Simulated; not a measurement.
# Ir4Sn16Li4, r2SCAN: a self-consistent calculation at fixed positions

Program: an electronic-structure code (development build), plane waves with its own PAW datasets. The cell is strained, with displaced atoms. It was generated, and needn't be a real material.

## Input

Lengths are in Å, energies in eV and positions fractional. Keys for the starting density, mixing and convergence are left out.

```yaml
crystal:
  lattice:
    - [-3.569228, 10.00914, 5.858378]
    - [6.979393, -0.019887, -0.057803]
    - [3.529453, 3.26333, -5.754069]
  atoms:
    - { symbol: Ir, position: [0.128029, 0.299044, 0.58847] }
    - { symbol: Ir, position: [0.59644, 0.233827, 0.119765] }
    - { symbol: Ir, position: [0.369922, 0.780704, 0.858055] }
    - { symbol: Ir, position: [0.865256, 0.777266, 0.350696] }
    - { symbol: Sn, position: [0.373735, 0.537586, 0.630568] }
    - { symbol: Sn, position: [0.857281, 0.542371, 0.086888] }
    - { symbol: Sn, position: [0.267897, 0.021159, 0.547406] }
    - { symbol: Sn, position: [0.760683, 0.020734, 0.04279] }
    - { symbol: Sn, position: [0.998969, 0.21815, 0.269189] }
    - { symbol: Sn, position: [0.501495, 0.228217, 0.79449] }
    - { symbol: Sn, position: [0.111332, 0.738101, 0.361744] }
    - { symbol: Sn, position: [0.587, 0.746511, 0.803403] }
    - { symbol: Sn, position: [0.398274, 0.287939, 0.138488] }
    - { symbol: Sn, position: [0.886244, 0.322927, 0.63556] }
    - { symbol: Sn, position: [0.491844, 0.817729, 0.18184] }
    - { symbol: Sn, position: [0.989387, 0.823227, 0.722769] }
    - { symbol: Sn, position: [0.241801, 0.957562, 0.983314] }
    - { symbol: Sn, position: [0.741884, 0.996232, 0.457036] }
    - { symbol: Sn, position: [0.143927, 0.46594, 0.864322] }
    - { symbol: Sn, position: [0.656593, 0.473299, 0.386705] }
    - { symbol: Li, position: [0.982173, 0.962211, 0.013317] }
    - { symbol: Li, position: [0.50109, 0.982095, 0.488014] }
    - { symbol: Li, position: [0.247493, 0.530118, 0.244629] }
    - { symbol: Li, position: [0.74273, 0.463229, 0.768596] }
kpoints:
  mp_grid: { grid: [2, 3, 3], shift: [0.0, 0.5, 0.0] }
magnetization:
  spin_polarized: false
scf:
  occupations: { method: cold, width: 0.1071 }
  lower_state_search: "off"
hamiltonian:
  pseudopotentials: { kind: paw }
  xc: r2scan
basis:
  ecutwfc: 500
```

## Result

- Free energy: -145236.1800 eV per cell, -6051.5075 eV per atom (its zero depends on the PAW datasets)
- Energy extrapolated to zero smearing: -145236.1832 eV per cell
- Valence electrons: 304
- k-points at the start of the run: 10
- Spin: not polarised

Electrons near each atom are the smooth valence density's integral over a sphere (radii in Å: Ir 1.40, Sn 1.40, Li 1.40). The spheres may overlap, only waves up to 11 Å⁻¹ are summed, and the values aren't ionic charges.

| Atom | Electrons |
|---|---|
| Ir 1 | 15.82 |
| Ir 2 | 16.05 |
| Ir 3 | 16.04 |
| Ir 4 | 15.98 |
| Sn 5 | 12.26 |
| Sn 6 | 12.21 |
| Sn 7 | 12.28 |
| Sn 8 | 12.29 |
| Sn 9 | 12.21 |
| Sn 10 | 12.39 |
| Sn 11 | 12.23 |
| Sn 12 | 12.23 |
| Sn 13 | 12.25 |
| Sn 14 | 12.17 |
| Sn 15 | 12.31 |
| Sn 16 | 12.18 |
| Sn 17 | 12.25 |
| Sn 18 | 12.23 |
| Sn 19 | 12.17 |
| Sn 20 | 12.17 |
| Li 21 | 2.83 |
| Li 22 | 2.97 |
| Li 23 | 2.76 |
| Li 24 | 2.79 |

Long-wave Fourier components of the smooth valence density, as its integral over the cell times exp(-iG·r), in electrons:

| h k l | d, Å | Re | Im |
|---|---|---|---|
| 1 0 0 | 11.573 | -5.18 | -0.68 |
| 0 0 1 | 6.594 | 1.34 | 1.50 |
| 1 -1 -1 | 6.011 | -3.45 | -3.88 |
| 0 1 1 | 5.964 | 2.69 | -8.08 |
| 1 -1 0 | 5.945 | -8.46 | -0.08 |
| 0 1 0 | 5.922 | 7.87 | 2.30 |
| 2 0 0 | 5.787 | 4.55 | 7.26 |
| 1 0 -1 | 5.750 | -66.8 | 4.76 |
| 1 0 1 | 5.709 | 2.29 | -6.99 |
| 2 -1 -1 | 4.870 | -4.52 | 2.66 |
| 2 -1 0 | 4.822 | 10.3 | 9.60 |
| 1 1 1 | 4.795 | 16.2 | 6.46 |
| 1 1 0 | 4.785 | -3.29 | 4.10 |
| 2 0 -1 | 4.367 | 10.2 | 5.31 |

This state isn't known to be the ground state.
